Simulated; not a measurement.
# BaF8B2C, r2SCAN: a self-consistent calculation at fixed positions

Program: an electronic-structure code (development build), plane waves with its own PAW datasets. The cell is a crystal's, with a point defect. It was generated, and needn't be a real material.

## Input

Lengths are in Å, energies in eV and positions fractional. Keys for the starting density, mixing and convergence are left out.

```yaml
crystal:
  lattice:
    - [0.007766, 4.966837, 0.002593]
    - [6.305309, -2.473727, -0.058763]
    - [1.828454, 0.00046, -4.315846]
  atoms:
    - { symbol: Ba, position: [0.999131, 0.997355, 0.999236] }
    - { symbol: F, position: [0.591737, 0.195487, 0.083867] }
    - { symbol: F, position: [0.408324, 0.804404, 0.930823] }
    - { symbol: F, position: [0.783499, 0.540716, 0.147879] }
    - { symbol: F, position: [0.240314, 0.465264, 0.853237] }
    - { symbol: F, position: [0.393952, 0.236547, 0.45385] }
    - { symbol: F, position: [0.153416, 0.765779, 0.547691] }
    - { symbol: F, position: [0.61338, 0.757509, 0.532018] }
    - { symbol: F, position: [0.835428, 0.224032, 0.471808] }
    - { symbol: B, position: [0.645921, 0.302555, 0.294321] }
    - { symbol: B, position: [0.355195, 0.699527, 0.709972] }
    - { symbol: C, position: [0.341044, 0.52454, 0.299784] }
kpoints:
  mp_grid: { grid: [4, 3, 4], shift: [0.5, 0.5, 0.5] }
magnetization:
  spin_polarized: false
scf:
  occupations: { method: cold, width: 0.0204 }
  lower_state_search: "off"
hamiltonian:
  pseudopotentials: { kind: paw }
  xc: r2scan
basis:
  ecutwfc: 500
```

## Result

- Free energy: -13010.6941 eV per cell, -1084.2245 eV per atom (its zero depends on the PAW datasets)
- Energy extrapolated to zero smearing: -13010.6938 eV per cell
- Valence electrons: 76
- k-points at the start of the run: 24
- Spin: not polarised

Electrons near each atom are the smooth valence density's integral over a sphere (radii in Å: Ba 1.40, F 0.96, B 1.15, C 1.06). The spheres may overlap, only waves up to 11 Å⁻¹ are summed, and the values aren't ionic charges.

| Atom | Electrons |
|---|---|
| Ba 1 | 7.29 |
| F 2 | 6.88 |
| F 3 | 6.86 |
| F 4 | 6.89 |
| F 5 | 6.90 |
| F 6 | 6.96 |
| F 7 | 6.90 |
| F 8 | 6.90 |
| F 9 | 6.90 |
| B 10 | 6.89 |
| B 11 | 6.47 |
| C 12 | 3.20 |

Long-wave Fourier components of the smooth valence density, as its integral over the cell times exp(-iG·r), in electrons:

| h k l | d, Å | Re | Im |
|---|---|---|---|
| 0 1 0 | 5.787 | -3.73 | 0.98 |
| 1 0 0 | 4.570 | -9.77 | -2.14 |
| 1 -1 0 | 4.559 | -6.02 | 2.41 |
| 0 1 1 | 4.388 | -10.9 | 2.90 |
| 0 0 1 | 4.299 | -1.96 | -3.19 |
| 1 0 1 | 3.408 | 12.4 | 1.69 |
| 1 -1 -1 | 3.408 | 11.8 | 0.16 |
| 1 1 0 | 3.052 | 7.98 | 2.86 |
| 1 -2 0 | 3.042 | 5.80 | -2.69 |
| 0 2 1 | 3.022 | 14.8 | -0.49 |
| 1 1 1 | 2.968 | -0.24 | -0.74 |
| 1 -2 -1 | 2.962 | 2.21 | 2.13 |
| 0 1 -1 | 2.936 | 8.35 | -1.72 |
| 1 0 -1 | 2.912 | -12.4 | -1.90 |

This state isn't known to be the ground state.
